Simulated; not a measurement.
# S2Au6, a composed functional: a self-consistent calculation at fixed positions

Program: an electronic-structure code (development build), plane waves with its own PAW datasets. The cell is a known structure type with other elements put in, then strained and with its atoms displaced. It was generated, and needn't be a real material.

## Input

Lengths are in Å, energies in eV and positions fractional. Keys for the starting density, mixing and convergence are left out.

```yaml
crystal:
  lattice:
    - [4.944257, 0.005769, 0.001209]
    - [-2.225319, 5.846544, 3.559588]
    - [0.753557, -2.992422, 3.574784]
  atoms:
    - { symbol: S, position: [0.018576, 0.190099, 0.793631] }
    - { symbol: S, position: [0.005454, 0.815668, 0.17716] }
    - { symbol: Au, position: [0.283873, 0.132332, 0.09763] }
    - { symbol: Au, position: [0.700338, 0.883645, 0.892196] }
    - { symbol: Au, position: [0.300955, 0.477491, 0.791105] }
    - { symbol: Au, position: [0.685332, 0.512659, 0.197315] }
    - { symbol: Au, position: [0.260913, 0.833162, 0.446963] }
    - { symbol: Au, position: [0.695522, 0.200676, 0.534904] }
kpoints:
  mp_grid: { grid: [2, 2, 2], shift: [0, 0, 0] }
magnetization:
  spin_polarized: false
scf:
  occupations: { method: fermi_dirac }
hamiltonian:
  pseudopotentials: { kind: paw }
  xc: { preset: r2scan0, exx: 0.066 }
basis:
  ecutwfc: 500
```

## Result

The hybrid ran on the mesh above. Its free energy and density were then corrected to a 4×3×4 mesh, by adding the change that an r2SCAN run showed between the two meshes.

- Free energy: -80781.1163 eV per cell, -10097.6395 eV per atom (its zero depends on the PAW datasets)
- Valence electrons: 126
- k-points at the start of the run: 8
- Spin: not polarised

Electrons near each atom are the smooth valence density's integral over a sphere (radii in Å: S 1.32, Au 1.40). The spheres may overlap, only waves up to 11 Å⁻¹ are summed, and the values aren't ionic charges.

| Atom | Electrons |
|---|---|
| S 1 | 6.14 |
| S 2 | 6.58 |
| Au 3 | 18.02 |
| Au 4 | 17.90 |
| Au 5 | 17.97 |
| Au 6 | 17.86 |
| Au 7 | 18.29 |
| Au 8 | 17.93 |

Long-wave Fourier components of the smooth valence density, as its integral over the cell times exp(-iG·r), in electrons:

| h k l | d, Å | Re | Im |
|---|---|---|---|
| 0 1 0 | 6.770 | 7.84 | -3.83 |
| 1 0 0 | 4.676 | -16.6 | -2.29 |
| 0 0 1 | 4.610 | 6.86 | -0.33 |
| 1 -1 0 | 4.498 | 3.49 | -5.67 |
| 0 1 -1 | 4.107 | -6.57 | 1.34 |
| 1 -1 1 | 3.606 | -4.70 | 5.51 |
| 0 1 1 | 3.570 | 1.78 | 0.34 |
| 1 0 1 | 3.475 | 0.73 | -0.37 |
| 1 1 0 | 3.417 | 7.30 | 0.98 |
| 0 2 0 | 3.385 | 4.02 | 5.33 |
| 1 -2 0 | 3.215 | -7.64 | -1.02 |
| 1 0 -1 | 3.119 | -2.26 | 0.54 |
| 1 -2 1 | 2.953 | 40.5 | 9.83 |
| 0 2 -1 | 2.947 | 30.6 | -3.63 |

This state isn't known to be the ground state.
